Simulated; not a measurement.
# Si2Co6La2, a composed functional: a self-consistent calculation at fixed positions

Program: an electronic-structure code (development build), plane waves with its own PAW datasets. The cell is a known structure type with other elements put in, at an estimated volume. It was generated, and needn't be a real material.

## Input

Lengths are in Å, energies in eV and positions fractional. Keys for the starting density, mixing and convergence are left out.

```yaml
crystal:
  lattice:
    - [2.874357, 1.659513, 4.643858]
    - [-2.874357, 1.659513, 4.643858]
    - [0.0, -3.319016, 4.643858]
  atoms:
    - { symbol: Si, position: [0.0, 0.0, 0.0] }
    - { symbol: Si, position: [0.5, 0.5, 0.5] }
    - { symbol: Co, position: [0.8048, 0.6952, 0.25] }
    - { symbol: Co, position: [0.25, 0.8048, 0.6952] }
    - { symbol: Co, position: [0.6952, 0.25, 0.8048] }
    - { symbol: Co, position: [0.1952, 0.3048, 0.75] }
    - { symbol: Co, position: [0.75, 0.1952, 0.3048] }
    - { symbol: Co, position: [0.3048, 0.75, 0.1952] }
    - { symbol: La, position: [0.25, 0.25, 0.25] }
    - { symbol: La, position: [0.75, 0.75, 0.75] }
kpoints:
  mp_grid: { grid: [4, 4, 4], shift: [0.5, 0.5, 0.5] }
magnetization:
  spin_polarized: false
scf:
  occupations: { method: gaussian, width: 0.2761 }
  lower_state_search: "off"
hamiltonian:
  pseudopotentials: { kind: paw }
  xc: { exchange: { rpbe: 0.55, b88: 0.45 }, correlation: pbe }
basis:
  ecutwfc: 420
```

## Result

- Free energy: -44600.5082 eV per cell, -4460.0508 eV per atom (its zero depends on the PAW datasets)
- Energy extrapolated to zero smearing: -44600.4203 eV per cell
- Valence electrons: 132
- k-points at the start of the run: 10
- Spin: not polarised

Electrons near each atom are the smooth valence density's integral over a sphere (radii in Å: Si 1.40, Co 1.39, La 1.40). The spheres may overlap, only waves up to 11 Å⁻¹ are summed, and the values aren't ionic charges.

| Atom | Electrons |
|---|---|
| Si 1 | 5.64 |
| Si 2 | 5.64 |
| Co 3 | 17.25 |
| Co 4 | 17.25 |
| Co 5 | 17.25 |
| Co 6 | 17.25 |
| Co 7 | 17.25 |
| Co 8 | 17.25 |
| La 9 | 8.62 |
| La 10 | 8.62 |

Long-wave Fourier components of the smooth valence density, as its integral over the cell times exp(-iG·r), in electrons:

| h k l | d, Å | Re | Im |
|---|---|---|---|
| 0 1 1 | 4.050 | 17.1 | 0.00 |
| 1 0 1 | 4.050 | 17.1 | 0.00 |
| 1 1 0 | 4.050 | 17.1 | 0.00 |
| 1 -1 0 | 2.874 | -18.0 | 0.00 |
| 0 1 -1 | 2.874 | -18.0 | 0.00 |
| 1 0 -1 | 2.874 | -18.0 | 0.00 |
| 1 1 2 | 2.854 | -12.4 | 0.00 |
| 1 2 1 | 2.854 | -12.4 | 0.00 |
| 2 1 1 | 2.854 | -12.4 | 0.00 |
| 0 1 2 | 2.444 | 29.3 | 0.00 |
| 0 2 1 | 2.444 | -29.3 | 0.00 |
| 1 0 2 | 2.444 | -29.3 | 0.00 |
| 2 0 1 | 2.444 | 29.3 | 0.00 |
| 1 2 0 | 2.444 | 29.3 | 0.00 |

This state isn't known to be the ground state.
